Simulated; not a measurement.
# Ga2SiMn3Dy3, a composed functional: a self-consistent calculation at fixed positions

Program: an electronic-structure code (development build), plane waves with its own PAW datasets. The cell is strained, with displaced atoms. It was generated, and needn't be a real material.

## Input

Lengths are in Å, energies in eV and positions fractional. Keys for the starting density, mixing and convergence are left out.

```yaml
crystal:
  lattice:
    - [6.979412, 0.014682, 0.097172]
    - [-3.476991, 5.935335, -0.092001]
    - [0.059324, -0.030606, 4.138537]
  atoms:
    - { symbol: Ga, position: [0.299385, 0.609646, 0.015083] }
    - { symbol: Ga, position: [0.654396, 0.323691, 0.028444] }
    - { symbol: Si, position: [4.4e-05, 0.993927, 0.466137] }
    - { symbol: Mn, position: [0.266525, 0.960765, 0.953688] }
    - { symbol: Mn, position: [0.782206, 0.751216, 0.032457] }
    - { symbol: Mn, position: [0.025667, 0.267908, 0.983898] }
    - { symbol: Dy, position: [0.612437, 0.017565, 0.500793] }
    - { symbol: Dy, position: [0.429339, 0.413176, 0.520345] }
    - { symbol: Dy, position: [0.993826, 0.543517, 0.482454] }
kpoints:
  mp_grid: { grid: [3, 3, 4], shift: [0.0, 0.0, 0.0] }
magnetization:
  spin_polarized: false
scf:
  occupations: { method: fermi_dirac, width: 0.0226 }
  lower_state_search: "off"
hamiltonian:
  pseudopotentials: { kind: paw }
  xc: { exchange: { slater: 0.26, rpw86: 0.74 }, correlation: pbe }
basis:
  ecutwfc: 420
```

## Result

- Free energy: -51593.0601 eV per cell, -5732.5622 eV per atom (its zero depends on the PAW datasets)
- Energy extrapolated to zero smearing: -51592.9647 eV per cell
- Valence electrons: 135
- k-points at the start of the run: 19
- Spin: not polarised

Electrons near each atom are the smooth valence density's integral over a sphere (radii in Å: Ga 1.40, Si 1.40, Mn 1.40, Dy 1.40). The spheres may overlap, only waves up to 11 Å⁻¹ are summed, and the values aren't ionic charges.

| Atom | Electrons |
|---|---|
| Ga 1 | 12.49 |
| Ga 2 | 12.31 |
| Si 3 | 3.28 |
| Mn 4 | 14.27 |
| Mn 5 | 14.32 |
| Mn 6 | 14.57 |
| Dy 7 | 17.98 |
| Dy 8 | 17.98 |
| Dy 9 | 18.03 |

Long-wave Fourier components of the smooth valence density, as its integral over the cell times exp(-iG·r), in electrons:

| h k l | d, Å | Re | Im |
|---|---|---|---|
| 1 0 0 | 6.029 | -4.10 | 0.64 |
| 1 -1 0 | 6.005 | -11.5 | 1.37 |
| 0 1 0 | 5.942 | -14.0 | -5.81 |
| 0 0 1 | 4.137 | 9.15 | -0.77 |
| 2 -1 0 | 3.489 | -4.80 | 5.21 |
| 1 -1 1 | 3.459 | 9.21 | -1.82 |
| 1 1 0 | 3.452 | -8.52 | 12.1 |
| 1 0 1 | 3.438 | 18.4 | -8.64 |
| 1 -2 0 | 3.438 | -11.6 | -3.91 |
| 0 1 -1 | 3.419 | 4.09 | 0.77 |
| 1 0 -1 | 3.385 | 4.38 | -4.76 |
| 0 1 1 | 3.372 | 10.1 | 9.07 |
| 1 -1 -1 | 3.357 | 8.23 | -3.15 |
| 2 0 0 | 3.014 | 3.09 | -1.96 |

This state isn't known to be the ground state.
